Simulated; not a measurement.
# RbSbCs2F6, BLYP: a self-consistent calculation at fixed positions

Program: an electronic-structure code (development build), plane waves with its own PAW datasets. The cell is a known structure type with other elements put in, at an estimated volume, with no exact symmetry. It was generated, and needn't be a real material.

## Input

Lengths are in Å, energies in eV and positions fractional. Keys for the starting density, mixing and convergence are left out.

```yaml
crystal:
  lattice:
    - [-0.01203024, 4.59863028, 4.50750327]
    - [4.59412217, -0.08585992, 4.58133296]
    - [4.57442258, 4.65276137, -0.06616034]
  atoms:
    - { symbol: Rb, position: [0.52452, 0.469431, 0.505818] }
    - { symbol: Sb, position: [0.978756, 0.015965, 0.005585] }
    - { symbol: Cs, position: [0.258766, 0.238512, 0.261318] }
    - { symbol: Cs, position: [0.762625, 0.752897, 0.741561] }
    - { symbol: F, position: [0.767631, 0.246303, 0.232246] }
    - { symbol: F, position: [0.205005, 0.768418, 0.234453] }
    - { symbol: F, position: [0.21703, 0.768227, 0.776463] }
    - { symbol: F, position: [0.772176, 0.228667, 0.783919] }
    - { symbol: F, position: [0.228041, 0.235303, 0.766419] }
    - { symbol: F, position: [0.767649, 0.766502, 0.235769] }
kpoints:
  mp_grid: { grid: [4, 4, 4], shift: [0.5, 0.5, 0.0] }
magnetization:
  spin_polarized: false
scf:
  occupations: { method: fermi_dirac }
  lower_state_search: "off"
hamiltonian:
  pseudopotentials: { kind: paw }
  xc: blyp
basis:
  ecutwfc: 420
```

## Result

- Free energy: -26032.6026 eV per cell, -2603.2603 eV per atom (its zero depends on the PAW datasets)
- Energy extrapolated to zero smearing: -26032.6026 eV per cell
- Valence electrons: 84
- k-points at the start of the run: 32
- Spin: not polarised

Electrons near each atom are the smooth valence density's integral over a sphere (radii in Å: Rb 1.40, Sb 1.40, Cs 1.40, F 0.96). The spheres may overlap, only waves up to 11 Å⁻¹ are summed, and the values aren't ionic charges.

| Atom | Electrons |
|---|---|
| Rb 1 | 7.64 |
| Sb 2 | 13.26 |
| Cs 3 | 6.69 |
| Cs 4 | 6.69 |
| F 5 | 6.75 |
| F 6 | 6.71 |
| F 7 | 6.70 |
| F 8 | 6.76 |
| F 9 | 6.72 |
| F 10 | 6.73 |

Long-wave Fourier components of the smooth valence density, as its integral over the cell times exp(-iG·r), in electrons:

| h k l | d, Å | Re | Im |
|---|---|---|---|
| 0 1 0 | 5.393 | 9.70 | -2.43 |
| 0 0 1 | 5.363 | 9.62 | -0.35 |
| 1 0 0 | 5.280 | 11.8 | 2.83 |
| 1 1 1 | 5.262 | 10.7 | 0.00 |
| 1 0 1 | 4.667 | 20.5 | 0.92 |
| 0 1 1 | 4.590 | 19.8 | -0.63 |
| 1 1 0 | 4.576 | 19.9 | 2.01 |
| 0 1 -1 | 3.318 | 10.3 | -0.25 |
| 1 -1 0 | 3.284 | 10.1 | -1.61 |
| 1 1 2 | 3.261 | 10.6 | -0.05 |
| 1 2 1 | 3.243 | 9.54 | 1.00 |
| 1 0 -1 | 3.238 | 9.85 | 1.05 |
| 2 1 1 | 3.219 | 10.6 | -1.18 |
| 1 -1 1 | 2.834 | 0.76 | 3.24 |

This state isn't known to be the ground state.
